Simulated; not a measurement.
# Nd2Ga2, PBE +U: a self-consistent calculation at fixed positions

Program: an electronic-structure code (development build), plane waves with its own PAW datasets. The cell matches entry 2300738 of the Crystallography Open Database, at 0.971 times its volume per atom.

## Input

Lengths are in Å, energies in eV and positions fractional. Keys for the starting density, mixing and convergence are left out.

```yaml
crystal:
  lattice:
    - [2.05989648, 5.96052835, 0.0]
    - [2.05989648, -5.96052835, 0.0]
    - [0.0, 0.0, -4.1420755]
  atoms:
    - { symbol: Nd, position: [0.34524, 0.65476, 0.75], spin: 3.0 }
    - { symbol: Nd, position: [0.65476, 0.34524, 0.25], spin: 3.0 }
    - { symbol: Ga, position: [0.05698, 0.94302, 0.75], spin: 0.0 }
    - { symbol: Ga, position: [0.94302, 0.05698, 0.25], spin: 0.0 }
kpoints:
  mp_grid: { grid: [5, 5, 4], shift: [0.5, 0.5, 0.0] }
magnetization:
  spin_polarized: true
scf:
  occupations: { method: fermi_dirac }
hamiltonian:
  pseudopotentials: { kind: paw }
  xc: pbe
  hubbard: { projectors: atomic, sites: [{ species: Nd, l: f, u_eff: 3.47 }] }
basis:
  ecutwfc: 420
```

## Result

- Free energy: -22228.8538 eV per cell, -5557.2135 eV per atom (its zero depends on the PAW datasets)
- Energy extrapolated to zero smearing: -22228.7780 eV per cell
- Valence electrons: 54
- k-points at the start of the run: 51 (the crystal's symmetry wasn't imposed)
- Spin: collinear
- Total spin moment of the cell: about 7.5 μB

Electrons near each atom are the smooth valence density's integral over a sphere (radii in Å: Nd 1.40, Ga 1.40). The spheres may overlap, only waves up to 11 Å⁻¹ are summed, and the values aren't ionic charges. The spin moments are the program's own, from other spheres that don't overlap.

| Atom | Electrons | Spin moment, μB |
|---|---|---|
| Nd 1 | 11.54 | 3.29 |
| Nd 2 | 11.54 | 3.29 |
| Ga 3 | 12.18 | -0.01 |
| Ga 4 | 12.18 | -0.01 |

Long-wave Fourier components of the smooth valence density, as its integral over the cell times exp(-iG·r), in electrons:

| h k l | d, Å | Re | Im |
|---|---|---|---|
| 1 -1 0 | 5.960 | 9.54 | 0.00 |
| 0 1 0 | 3.894 | 9.69 | 0.00 |
| 1 0 0 | 3.894 | 9.69 | 0.00 |
| 1 -1 1 | 3.401 | -1.12 | 0.00 |
| 1 -1 -1 | 3.401 | 1.12 | 0.00 |
| 2 -2 0 | 2.980 | -7.05 | 0.00 |
| 1 -2 0 | 2.860 | 20.2 | 0.00 |
| 2 -1 0 | 2.860 | 20.2 | 0.00 |
| 0 1 1 | 2.837 | -16.1 | 0.00 |
| 0 1 -1 | 2.837 | 16.1 | 0.00 |
| 1 0 1 | 2.837 | 16.1 | 0.00 |
| 1 0 -1 | 2.837 | -16.1 | 0.00 |
| 2 -2 1 | 2.419 | 22.1 | 0.00 |
| 2 -2 -1 | 2.419 | -22.1 | 0.00 |

This state isn't known to be the ground state. An open f shell has many self-consistent states, and a run often ends in a higher one.
